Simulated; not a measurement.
# O4Li2Cr2, PBE: a self-consistent calculation at fixed positions

Program: an electronic-structure code (development build), plane waves with its own PAW datasets. The cell is a slab in vacuum. It was generated, and needn't be a real material.

## Input

Lengths are in Å, energies in eV and positions fractional. Keys for the starting density, mixing and convergence are left out.

```yaml
crystal:
  lattice:
    - [5.385917, 0.0, 0.0]
    - [-0.666308, -4.860299, 0.0]
    - [0.0, 0.0, 19.41668193]
  atoms:
    - { symbol: O, position: [0.712491, 0.919119, 0.45349716] }
    - { symbol: O, position: [0.626754, 0.411184, 0.52374797] }
    - { symbol: O, position: [0.19096, 0.677155, 0.49978796] }
    - { symbol: O, position: [0.145172, 0.120642, 0.5622321] }
    - { symbol: Li, position: [0.964979, 0.293166, 0.4727213] }
    - { symbol: Li, position: [0.873945, 0.768493, 0.54248396] }
    - { symbol: Cr, position: [0.482639, 0.532775, 0.4377679], spin: 3.0 }
    - { symbol: Cr, position: [0.42114, 0.031532, 0.51098348], spin: 3.0 }
kpoints:
  mp_grid: { grid: [4, 4, 1], shift: [0.5, 0.5, 0.0] }
magnetization:
  spin_polarized: true
scf:
  occupations: { method: fermi_dirac, width: 0.02 }
hamiltonian:
  pseudopotentials: { kind: paw }
  xc: pbe
efield:
  axis: 3
  dipole_correction: true
basis:
  ecutwfc: 420
```

## Result

- Free energy: -9432.8611 eV per cell, -1179.1076 eV per atom (its zero depends on the PAW datasets)
- Energy extrapolated to zero smearing: -9432.8610 eV per cell
- Valence electrons: 58
- k-points at the start of the run: 8
- Spin: collinear
- Total spin moment of the cell: about 2.0 μB

Electrons near each atom are the smooth valence density's integral over a sphere (radii in Å: O 0.95, Li 1.40, Cr 1.40). The spheres may overlap, only waves up to 11 Å⁻¹ are summed, and the values aren't ionic charges. The spin moments are the program's own, from other spheres that don't overlap.

| Atom | Electrons | Spin moment, μB |
|---|---|---|
| O 1 | 5.54 | 0.10 |
| O 2 | 5.57 | -0.03 |
| O 3 | 5.54 | -0.09 |
| O 4 | 5.46 | 0.34 |
| Li 5 | 2.79 | 0.01 |
| Li 6 | 3.03 | 0.00 |
| Cr 7 | 13.11 | 2.61 |
| Cr 8 | 13.56 | -1.50 |

Long-wave Fourier components of the smooth valence density, as the integral over the cell of the density times exp(-iG·r), in electrons:

| h k l | d, Å | Re | Im |
|---|---|---|---|
| 0 0 1 | 19.417 | -55.4 | -2.52 |
| 0 0 2 | 9.708 | 48.3 | 4.38 |
| 0 0 3 | 6.472 | -38.0 | -5.12 |
| 1 0 0 | 5.336 | -18.0 | -5.06 |
| 1 0 1 | 5.145 | 19.5 | 9.75 |
| 1 0 -1 | 5.145 | 15.0 | 0.04 |
| 0 1 0 | 4.860 | 1.40 | 0.98 |
| 0 0 4 | 4.854 | 26.5 | 4.62 |
| 0 1 1 | 4.715 | 1.04 | 3.50 |
| 0 1 -1 | 4.715 | -4.48 | -5.47 |
| 1 0 2 | 4.676 | -19.0 | -13.0 |
| 1 0 -2 | 4.676 | -10.9 | 4.14 |
| 0 1 2 | 4.346 | -2.44 | -7.07 |
| 0 1 -2 | 4.346 | 7.59 | 9.04 |

This state isn't known to be the ground state.
